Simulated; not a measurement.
# Sc6Sb2Fe, PBE: a self-consistent calculation at fixed positions

Program: an electronic-structure code (development build), plane waves with its own PAW datasets. The cell is strained, with displaced atoms. It was generated, and needn't be a real material.

## Input

Lengths are in Å, energies in eV and positions fractional. Keys for the starting density, mixing and convergence are left out.

```yaml
crystal:
  lattice:
    - [3.891207, 6.598907, -0.059823]
    - [-3.775052, 6.531844, -0.035627]
    - [-0.012556, -0.028597, 3.871439]
  atoms:
    - { symbol: Sc, position: [0.243569, 0.745689, 0.007585] }
    - { symbol: Sc, position: [0.743181, 0.997944, 0.979256] }
    - { symbol: Sc, position: [0.975087, 0.253845, 0.981865] }
    - { symbol: Sb, position: [0.32783, 0.354353, 0.970308] }
    - { symbol: Sb, position: [0.65958, 0.659851, 0.963643] }
    - { symbol: Sc, position: [0.609187, 0.372547, 0.508862] }
    - { symbol: Sc, position: [0.374342, 0.007764, 0.465696] }
    - { symbol: Sc, position: [0.021257, 0.596144, 0.484686] }
    - { symbol: Fe, position: [0.978072, 0.003655, 0.485851] }
kpoints:
  mp_grid: { grid: [3, 3, 5], shift: [0.0, 0.0, 0.0] }
magnetization:
  spin_polarized: false
scf:
  occupations: { method: fermi_dirac, width: 0.0982 }
  lower_state_search: "off"
hamiltonian:
  pseudopotentials: { kind: paw }
  xc: pbe
basis:
  ecutwfc: 420
```

## Result

- Free energy: -30268.9383 eV per cell, -3363.2154 eV per atom (its zero depends on the PAW datasets)
- Energy extrapolated to zero smearing: -30268.7867 eV per cell
- Valence electrons: 112
- k-points at the start of the run: 23
- Spin: not polarised

Electrons near each atom are the smooth valence density's integral over a sphere (radii in Å: Sc 1.40, Sb 1.40, Fe 1.40). The spheres may overlap, only waves up to 11 Å⁻¹ are summed, and the values aren't ionic charges.

| Atom | Electrons |
|---|---|
| Sc 1 | 9.63 |
| Sc 2 | 9.62 |
| Sc 3 | 9.61 |
| Sb 4 | 13.41 |
| Sb 5 | 13.33 |
| Sc 6 | 9.58 |
| Sc 7 | 9.44 |
| Sc 8 | 9.52 |
| Fe 9 | 15.67 |

Long-wave Fourier components of the smooth valence density, as its integral over the cell times exp(-iG·r), in electrons:

| h k l | d, Å | Re | Im |
|---|---|---|---|
| 1 0 0 | 6.671 | 6.25 | 1.02 |
| 0 1 0 | 6.570 | 3.87 | -1.45 |
| 1 1 0 | 6.564 | 9.48 | 3.57 |
| 0 0 1 | 3.871 | 7.98 | 2.83 |
| 1 -1 0 | 3.833 | 13.6 | 2.25 |
| 2 1 0 | 3.829 | 18.2 | 5.86 |
| 1 2 0 | 3.772 | 16.2 | -3.73 |
| 1 0 -1 | 3.367 | -8.78 | 2.56 |
| 1 1 -1 | 3.356 | -9.23 | -0.58 |
| 0 1 -1 | 3.338 | -14.0 | 5.90 |
| 2 0 0 | 3.335 | 2.82 | 1.82 |
| 0 1 1 | 3.332 | -11.6 | -1.47 |
| 1 0 1 | 3.330 | -14.4 | -2.09 |
| 1 1 1 | 3.313 | -9.59 | -2.68 |

This state isn't known to be the ground state.
